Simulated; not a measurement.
# Li2Fe4, LDA: a self-consistent calculation at fixed positions

Program: an electronic-structure code (development build), plane waves with its own PAW datasets. The cell is a known structure type with other elements put in, then strained and with its atoms displaced. It was generated, and needn't be a real material.

## Input

Lengths are in Å, energies in eV and positions fractional. Keys for the starting density, mixing and convergence are left out.

```yaml
crystal:
  lattice:
    - [-0.118539, 3.096558, 3.198039]
    - [3.173826, -0.118201, 3.197701]
    - [3.256295, 3.178689, -0.20067]
  atoms:
    - { symbol: Li, position: [0.014067, 0.000374, 0.989966] }
    - { symbol: Li, position: [0.243168, 0.238168, 0.242] }
    - { symbol: Fe, position: [0.609972, 0.636384, 0.641625], spin: 4.0 }
    - { symbol: Fe, position: [0.112285, 0.63092, 0.622012], spin: -4.0 }
    - { symbol: Fe, position: [0.620705, 0.630431, 0.115327], spin: 4.0 }
    - { symbol: Fe, position: [0.624649, 0.145482, 0.620756], spin: -4.0 }
kpoints:
  mp_grid: { grid: [5, 5, 5], shift: [0.0, 0.5, 0.0] }
magnetization:
  spin_polarized: true
scf:
  occupations: { method: gaussian, width: 0.0109 }
hamiltonian:
  pseudopotentials: { kind: paw }
  xc: lda
basis:
  ecutwfc: 420
```

## Result

- Free energy: -18081.1041 eV per cell, -3013.5173 eV per atom (its zero depends on the PAW datasets)
- Energy extrapolated to zero smearing: -18081.1039 eV per cell
- Valence electrons: 70
- k-points at the start of the run: 63
- Spin: collinear
- Total spin moment of the cell: about -7.0 μB

Electrons near each atom are the smooth valence density's integral over a sphere (radii in Å: Li 1.40, Fe 1.40). The spheres may overlap, only waves up to 11 Å⁻¹ are summed, and the values aren't ionic charges. The spin moments are the program's own, from other spheres that don't overlap.

| Atom | Electrons | Spin moment, μB |
|---|---|---|
| Li 1 | 3.17 | 0.04 |
| Li 2 | 3.14 | 0.04 |
| Fe 3 | 16.45 | -1.47 |
| Fe 4 | 16.25 | -1.68 |
| Fe 5 | 16.13 | -1.83 |
| Fe 6 | 16.22 | -1.80 |

Long-wave Fourier components of the smooth valence density, as its integral over the cell times exp(-iG·r), in electrons:

| h k l | d, Å | Re | Im |
|---|---|---|---|
| 0 0 1 | 3.896 | -14.9 | 17.4 |
| 0 1 0 | 3.772 | -15.7 | 16.1 |
| 1 0 0 | 3.767 | -16.2 | 15.3 |
| 1 1 1 | 3.591 | -15.0 | -16.5 |
| 1 1 0 | 3.289 | 1.20 | -0.52 |
| 0 1 1 | 3.269 | -1.43 | -0.01 |
| 1 0 1 | 3.192 | -1.99 | -0.34 |
| 1 0 -1 | 2.394 | 3.18 | 1.17 |
| 0 1 -1 | 2.365 | 3.50 | 2.16 |
| 1 -1 0 | 2.300 | 3.30 | -0.41 |
| 1 1 2 | 2.268 | 3.42 | 1.13 |
| 1 2 1 | 2.250 | 3.57 | 4.29 |
| 2 1 1 | 2.223 | 3.23 | -1.39 |
| 1 1 -1 | 2.045 | 11.6 | -15.7 |

This state isn't known to be the ground state.
